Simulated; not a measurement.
# Ag2Al4S4YGe2, a composed functional: a self-consistent calculation at fixed positions

Program: an electronic-structure code (development build), plane waves with its own PAW datasets. The cell is a stack of two films. It was generated, and needn't be a real material.

## Input

Lengths are in Å, energies in eV and positions fractional. Keys for the starting density, mixing and convergence are left out.

```yaml
crystal:
  lattice:
    - [3.822089, -0.063277, 0.091543]
    - [-1.965844, 3.401666, -0.060386]
    - [0.465846, -0.085876, 19.955375]
  atoms:
    - { symbol: Ag, position: [0.903915, 0.419045, 0.24585] }
    - { symbol: Ag, position: [0.880237, 0.447361, 0.525011] }
    - { symbol: Al, position: [0.480031, 0.743942, 0.08298] }
    - { symbol: Al, position: [0.533353, 0.707718, 0.381432] }
    - { symbol: S, position: [0.890395, 0.385467, 0.141879] }
    - { symbol: S, position: [0.779726, 0.395433, 0.430054] }
    - { symbol: S, position: [0.230777, 0.146856, 0.033653] }
    - { symbol: S, position: [0.164368, 0.094177, 0.321357] }
    - { symbol: "Y", position: [0.897375, 0.047271, 0.637516] }
    - { symbol: Ge, position: [0.256663, 0.703391, 0.753837] }
    - { symbol: Ge, position: [0.62812, 0.361295, 0.931128] }
    - { symbol: Al, position: [0.18121, 0.662291, 0.910238] }
    - { symbol: Al, position: [0.595799, 0.333918, 0.781949] }
kpoints:
  mp_grid: { grid: [6, 5, 1], shift: [0.5, 0.5, 0.0] }
magnetization:
  spin_polarized: false
scf:
  occupations: { method: methfessel_paxton, width: 0.0344 }
  lower_state_search: "off"
hamiltonian:
  pseudopotentials: { kind: paw }
  xc: { exchange: r2scan, correlation: pbe }
basis:
  ecutwfc: 500
```

## Result

- Free energy: -33454.3330 eV per cell, -2573.4102 eV per atom (its zero depends on the PAW datasets)
- Energy extrapolated to zero smearing: -33454.3327 eV per cell
- Valence electrons: 113
- k-points at the start of the run: 15
- Spin: not polarised

Electrons near each atom are the smooth valence density's integral over a sphere (radii in Å: Ag 1.40, Al 1.40, S 1.32, Y 1.40, Ge 1.40). The spheres may overlap, only waves up to 11 Å⁻¹ are summed, and the values aren't ionic charges.

| Atom | Electrons |
|---|---|
| Ag 1 | 18.31 |
| Ag 2 | 18.57 |
| Al 3 | 2.26 |
| Al 4 | 2.24 |
| S 5 | 5.80 |
| S 6 | 6.18 |
| S 7 | 5.54 |
| S 8 | 5.52 |
| Y 9 | 8.71 |
| Ge 10 | 13.48 |
| Ge 11 | 13.61 |
| Al 12 | 2.87 |
| Al 13 | 2.44 |

Long-wave Fourier components of the smooth valence density, as its integral over the cell times exp(-iG·r), in electrons:

| h k l | d, Å | Re | Im |
|---|---|---|---|
| 0 0 1 | 19.938 | -7.17 | -0.65 |
| 0 0 2 | 9.969 | -3.00 | -1.05 |
| 0 0 3 | 6.646 | -3.55 | 17.0 |
| 0 0 4 | 4.984 | 26.5 | 2.95 |
| 0 0 5 | 3.988 | -10.9 | 10.8 |
| 1 -1 0 | 3.369 | -34.1 | -13.5 |
| 0 1 0 | 3.369 | -30.4 | -17.8 |
| 1 -1 1 | 3.346 | 5.11 | -2.16 |
| 0 1 -1 | 3.326 | 18.7 | -10.3 |
| 0 0 6 | 3.323 | -21.2 | 1.15 |
| 0 1 1 | 3.317 | -10.9 | 5.48 |
| 1 -1 -1 | 3.297 | 13.1 | -9.04 |
| 1 0 0 | 3.276 | 21.3 | 16.5 |
| 1 0 1 | 3.252 | -7.47 | -21.1 |

This state isn't known to be the ground state.
